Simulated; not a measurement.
# Cu2Y2Ge2, BLYP: a self-consistent calculation at fixed positions

Program: an electronic-structure code (development build), plane waves with its own PAW datasets. The cell is a known structure type with other elements put in, at an estimated volume. It was generated, and needn't be a real material.

## Input

Lengths are in Å, energies in eV and positions fractional. Keys for the starting density, mixing and convergence are left out.

```yaml
crystal:
  lattice:
    - [4.247966, 0.0, 0.0]
    - [-2.123983, 3.678849, 0.0]
    - [0.0, 0.0, 7.629335]
  atoms:
    - { symbol: Cu, position: [0.3333, 0.6667, 0.25] }
    - { symbol: Cu, position: [0.6666, 0.3333, 0.75] }
    - { symbol: "Y", position: [0.0, 0.0, 0.0] }
    - { symbol: "Y", position: [0.0, 0.0, 0.5] }
    - { symbol: Ge, position: [0.3333, 0.6667, 0.75] }
    - { symbol: Ge, position: [0.6666, 0.3333, 0.25] }
kpoints:
  mp_grid: { grid: [5, 5, 3], shift: [0.0, 0.0, 0.5] }
magnetization:
  spin_polarized: false
scf:
  occupations: { method: fermi_dirac }
  lower_state_search: "off"
hamiltonian:
  pseudopotentials: { kind: paw }
  xc: blyp
basis:
  ecutwfc: 420
```

## Result

- Free energy: -29605.1664 eV per cell, -4934.1944 eV per atom (its zero depends on the PAW datasets)
- Energy extrapolated to zero smearing: -29605.1358 eV per cell
- Valence electrons: 88
- k-points at the start of the run: 18
- Spin: not polarised

Electrons near each atom are the smooth valence density's integral over a sphere (radii in Å: Cu 1.40, Y 1.40, Ge 1.40). The spheres may overlap, only waves up to 11 Å⁻¹ are summed, and the values aren't ionic charges.

| Atom | Electrons |
|---|---|
| Cu 1 | 18.68 |
| Cu 2 | 18.68 |
| Y 3 | 8.80 |
| Y 4 | 8.80 |
| Ge 5 | 13.17 |
| Ge 6 | 13.17 |

Long-wave Fourier components of the smooth valence density, as the integral over the cell of the density times exp(-iG·r), in electrons:

| h k l | d, Å | Re | Im |
|---|---|---|---|
| 0 0 2 | 3.815 | -40.7 | 0.00 |
| 0 1 0 | 3.679 | -13.8 | 0.00 |
| 1 0 0 | 3.679 | -13.8 | -0.01 |
| 1 -1 0 | 3.679 | -13.8 | -0.01 |
| 0 1 1 | 3.314 | 8.51 | 0.00 |
| 0 1 -1 | 3.314 | -8.51 | 0.00 |
| 1 0 1 | 3.314 | -8.51 | 0.00 |
| 1 0 -1 | 3.314 | 8.51 | 0.00 |
| 1 -1 1 | 3.314 | 8.51 | 0.00 |
| 1 -1 -1 | 3.314 | -8.51 | 0.00 |
| 0 1 2 | 2.648 | 31.6 | 0.00 |
| 0 1 -2 | 2.648 | 31.6 | 0.00 |
| 1 0 2 | 2.648 | 31.6 | 0.01 |
| 1 0 -2 | 2.648 | 31.6 | 0.01 |

This state isn't known to be the ground state.
